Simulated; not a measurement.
# Bi2Ag2K4, PBE: a self-consistent calculation at fixed positions

Program: an electronic-structure code (development build), plane waves with its own PAW datasets. The cell matches entry 7209319 of the Crystallography Open Database, at 0.994 times its volume per atom.

## Input

Lengths are in Å, energies in eV and positions fractional. Keys for the starting density, mixing and convergence are left out.

```yaml
crystal:
  lattice:
    - [5.269142, 4.181384, 0.0]
    - [5.269142, -4.181384, 0.0]
    - [0.0, 0.0, -6.316983]
  atoms:
    - { symbol: Bi, position: [0.2302, 0.7698, 0.75] }
    - { symbol: Bi, position: [0.7698, 0.2302, 0.25] }
    - { symbol: Ag, position: [0.496, 0.496, 0.0] }
    - { symbol: Ag, position: [0.504, 0.504, 0.5] }
    - { symbol: K, position: [0.678, 0.976, 0.737] }
    - { symbol: K, position: [0.322, 0.024, 0.237] }
    - { symbol: K, position: [0.976, 0.678, 0.263] }
    - { symbol: K, position: [0.024, 0.322, 0.763] }
kpoints:
  mp_grid: { grid: [3, 3, 3], shift: [0.0, 0.0, 0.5] }
magnetization:
  spin_polarized: false
scf:
  occupations: { method: fermi_dirac }
  lower_state_search: "off"
hamiltonian:
  pseudopotentials: { kind: paw }
  xc: pbe
basis:
  ecutwfc: 420
```

## Result

- Free energy: -46128.0385 eV per cell, -5766.0048 eV per atom (its zero depends on the PAW datasets)
- Energy extrapolated to zero smearing: -46128.0381 eV per cell
- Valence electrons: 104
- k-points at the start of the run: 8
- Spin: not polarised

Electrons near each atom are the smooth valence density's integral over a sphere (radii in Å: Bi 1.40, Ag 1.40, K 1.40). The spheres may overlap, only waves up to 11 Å⁻¹ are summed, and the values aren't ionic charges.

| Atom | Electrons |
|---|---|
| Bi 1 | 12.97 |
| Bi 2 | 12.97 |
| Ag 3 | 18.04 |
| Ag 4 | 18.04 |
| K 5 | 7.84 |
| K 6 | 7.84 |
| K 7 | 7.84 |
| K 8 | 7.84 |

Long-wave Fourier components of the smooth valence density, as its integral over the cell times exp(-iG·r), in electrons:

| h k l | d, Å | Re | Im |
|---|---|---|---|
| 0 1 0 | 6.551 | -23.0 | 0.00 |
| 1 0 0 | 6.551 | -23.0 | 0.00 |
| 1 1 0 | 5.269 | 41.0 | 0.00 |
| 0 1 1 | 4.547 | -12.3 | -1.93 |
| 0 1 -1 | 4.547 | 12.3 | -1.93 |
| 1 0 1 | 4.547 | 12.3 | -1.93 |
| 1 0 -1 | 4.547 | -12.3 | -1.93 |
| 1 -1 0 | 4.181 | 2.14 | 0.00 |
| 1 1 1 | 4.046 | 0.00 | -0.18 |
| 1 1 -1 | 4.046 | 0.00 | -0.18 |
| 1 -1 1 | 3.487 | -17.0 | 0.00 |
| 1 -1 -1 | 3.487 | 17.0 | 0.00 |
| 0 2 0 | 3.275 | 13.7 | 0.00 |
| 2 0 0 | 3.275 | 13.7 | 0.00 |

This state isn't known to be the ground state.
